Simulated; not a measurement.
# CoO3Ca2, PBE: a self-consistent calculation at fixed positions

Program: an electronic-structure code (development build), plane waves with its own PAW datasets. The cell is disordered. It was generated, and needn't be a real material.

## Input

Lengths are in Å, energies in eV and positions fractional. Keys for the starting density, mixing and convergence are left out.

```yaml
crystal:
  lattice:
    - [5.301599, 0.305055, -0.204957]
    - [-1.329163, 4.864736, 0.377975]
    - [1.201993, -0.730751, 4.867175]
  atoms:
    - { symbol: Co, position: [0.400235, 0.436248, 0.834041] }
    - { symbol: O, position: [0.865723, 0.350319, 0.731632] }
    - { symbol: O, position: [0.476838, 0.687431, 0.347769] }
    - { symbol: Ca, position: [0.016974, 0.860466, 0.559495] }
    - { symbol: Ca, position: [0.673288, 0.219667, 0.250648] }
    - { symbol: O, position: [0.460927, 0.921115, 0.792097] }
kpoints:
  mp_grid: { grid: [4, 4, 4], shift: [0.0, 0.0, 0.0] }
magnetization:
  spin_polarized: false
scf:
  occupations: { method: fermi_dirac }
  lower_state_search: "off"
hamiltonian:
  pseudopotentials: { kind: paw }
  xc: pbe
basis:
  ecutwfc: 420
```

## Result

- Free energy: -10458.1612 eV per cell, -1743.0269 eV per atom (its zero depends on the PAW datasets)
- Energy extrapolated to zero smearing: -10458.0050 eV per cell
- Valence electrons: 55
- k-points at the start of the run: 36
- Spin: not polarised

Electrons near each atom are the smooth valence density's integral over a sphere (radii in Å: Co 1.39, O 0.95, Ca 1.40). The spheres may overlap, only waves up to 11 Å⁻¹ are summed, and the values aren't ionic charges.

| Atom | Electrons |
|---|---|
| Co 1 | 15.74 |
| O 2 | 5.40 |
| O 3 | 5.36 |
| Ca 4 | 8.24 |
| Ca 5 | 8.28 |
| O 6 | 5.34 |

Long-wave Fourier components of the smooth valence density, as its integral over the cell times exp(-iG·r), in electrons:

| h k l | d, Å | Re | Im |
|---|---|---|---|
| 1 0 0 | 5.121 | -15.5 | -0.84 |
| 0 0 1 | 4.951 | -1.92 | 14.5 |
| 0 1 0 | 4.923 | -8.11 | -4.18 |
| 1 -1 0 | 3.943 | 1.89 | 2.46 |
| 1 0 1 | 3.905 | -0.69 | -5.14 |
| 0 1 -1 | 3.666 | -9.61 | -1.22 |
| 1 -1 1 | 3.448 | 1.84 | 11.8 |
| 0 1 1 | 3.340 | -5.04 | -15.7 |
| 1 0 -1 | 3.292 | -18.9 | -2.22 |
| 1 1 0 | 3.253 | 15.5 | 7.07 |
| 1 -1 -1 | 2.816 | 2.28 | -4.02 |
| 1 1 1 | 2.779 | -5.67 | 2.29 |
| 1 1 -1 | 2.663 | 0.59 | 4.58 |
| 2 0 0 | 2.561 | 12.1 | 12.7 |

This state isn't known to be the ground state.
